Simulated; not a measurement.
# Rh2Bi2, PBEsol: a self-consistent calculation at fixed positions

Program: an electronic-structure code (development build), plane waves with its own PAW datasets. The cell matches entry 9008914 of the Crystallography Open Database, at 1.020 times its volume per atom.

## Input

Lengths are in Å, energies in eV and positions fractional. Keys for the starting density, mixing and convergence are left out.

```yaml
crystal:
  lattice:
    - [4.12050123, 0.0, 0.0]
    - [-2.06025062, 3.56846075, 0.0]
    - [0.0, 0.0, 5.69965766]
  atoms:
    - { symbol: Rh, position: [0.0, 0.0, 0.0], spin: 1, spin_axis: [-0.77659, -0.16752, 0.60733] }
    - { symbol: Rh, position: [0.0, 0.0, 0.5], spin: 1, spin_axis: [-0.4957, -0.7231, -0.48104] }
    - { symbol: Bi, position: [0.33333, 0.66667, 0.25] }
    - { symbol: Bi, position: [0.66666, 0.33333, 0.75] }
kpoints:
  mp_grid: { grid: [5, 5, 3], shift: [0.0, 0.0, 0.5] }
magnetization:
  noncollinear: true
  spin_orbit: false
scf:
  occupations: { method: gaussian, width: 0.0769 }
hamiltonian:
  pseudopotentials: { kind: paw }
  xc: pbesol
basis:
  ecutwfc: 420
```

## Result

- Free energy: -37162.1555 eV per cell, -9290.5389 eV per atom (its zero depends on the PAW datasets)
- Energy extrapolated to zero smearing: -37162.1521 eV per cell
- Valence electrons: 64
- k-points at the start of the run: 10
- Spin: spinor wavefunctions, with every site's spin moment under 0.01 μB

Electrons near each atom are the smooth valence density's integral over a sphere (radii in Å: Rh 1.40, Bi 1.40). The spheres may overlap, only waves up to 11 Å⁻¹ are summed, and the values aren't ionic charges.

| Atom | Electrons |
|---|---|
| Rh 1 | 16.35 |
| Rh 2 | 16.35 |
| Bi 3 | 12.94 |
| Bi 4 | 12.94 |

Long-wave Fourier components of the smooth valence density, as its integral over the cell times exp(-iG·r), in electrons:

| h k l | d, Å | Re | Im |
|---|---|---|---|
| 1 0 0 | 3.568 | 15.1 | 0.00 |
| 1 -1 0 | 3.568 | 15.1 | 0.00 |
| 0 1 0 | 3.568 | 15.1 | 0.00 |
| 0 1 1 | 3.025 | 13.7 | 0.00 |
| 0 1 -1 | 3.025 | -13.7 | 0.00 |
| 1 0 1 | 3.025 | -13.7 | 0.00 |
| 1 0 -1 | 3.025 | 13.7 | 0.00 |
| 1 -1 1 | 3.025 | 13.7 | 0.00 |
| 1 -1 -1 | 3.025 | -13.7 | 0.00 |
| 0 0 2 | 2.850 | 5.66 | 0.00 |
| 0 1 2 | 2.227 | 20.9 | 0.00 |
| 0 1 -2 | 2.227 | 20.9 | 0.00 |
| 1 0 2 | 2.227 | 20.9 | 0.00 |
| 1 0 -2 | 2.227 | 20.9 | 0.00 |

This state isn't known to be the ground state.
